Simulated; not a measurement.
# SiAs, r2SCAN: a self-consistent calculation at fixed positions

Program: an electronic-structure code (development build), plane waves with its own PAW datasets. The cell is a known structure type with other elements put in, at an estimated volume. It was generated, and needn't be a real material.

## Input

Lengths are in Å, energies in eV and positions fractional. Keys for the starting density, mixing and convergence are left out.

```yaml
crystal:
  lattice:
    - [0.0, 2.642762, 2.642762]
    - [2.642762, 0.0, 2.642762]
    - [2.642762, 2.642762, 0.0]
  atoms:
    - { symbol: Si, position: [0.0, 0.0, 0.0] }
    - { symbol: As, position: [0.25, 0.25, 0.25] }
kpoints:
  mp_grid: { grid: [6, 6, 6], shift: [0.0, 0.0, 0.0] }
magnetization:
  spin_polarized: false
scf:
  occupations: { method: fermi_dirac }
  lower_state_search: "off"
hamiltonian:
  pseudopotentials: { kind: paw }
  xc: r2scan
basis:
  ecutwfc: 500
```

## Result

- Free energy: -5502.6097 eV per cell, -2751.3049 eV per atom (its zero depends on the PAW datasets)
- Energy extrapolated to zero smearing: -5502.5882 eV per cell
- Valence electrons: 19
- k-points at the start of the run: 16
- Spin: not polarised

Electrons near each atom are the smooth valence density's integral over a sphere (radii in Å: Si 1.40, As 1.40). The spheres may overlap, only waves up to 11 Å⁻¹ are summed, and the values aren't ionic charges.

| Atom | Electrons |
|---|---|
| Si 1 | 3.77 |
| As 2 | 14.63 |

Long-wave Fourier components of the smooth valence density, as its integral over the cell times exp(-iG·r), in electrons:

| h k l | d, Å | Re | Im |
|---|---|---|---|
| 0 0 1 | 3.052 | 1.11 | -10.2 |
| 0 1 0 | 3.052 | 1.11 | -10.2 |
| 1 0 0 | 3.052 | 1.11 | -10.2 |
| 1 1 1 | 3.052 | 1.11 | 10.2 |
| 0 1 1 | 2.643 | -8.53 | 0.00 |
| 1 0 1 | 2.643 | -8.53 | 0.00 |
| 1 1 0 | 2.643 | -8.53 | 0.00 |
| 0 1 -1 | 1.869 | 6.59 | 0.00 |
| 1 0 -1 | 1.869 | 6.59 | 0.00 |
| 1 1 2 | 1.869 | 6.59 | 0.00 |
| 1 2 1 | 1.869 | 6.59 | 0.00 |
| 1 -1 0 | 1.869 | 6.59 | 0.00 |
| 2 1 1 | 1.869 | 6.59 | 0.00 |
| 0 1 2 | 1.594 | -0.24 | 5.43 |

This state isn't known to be the ground state.
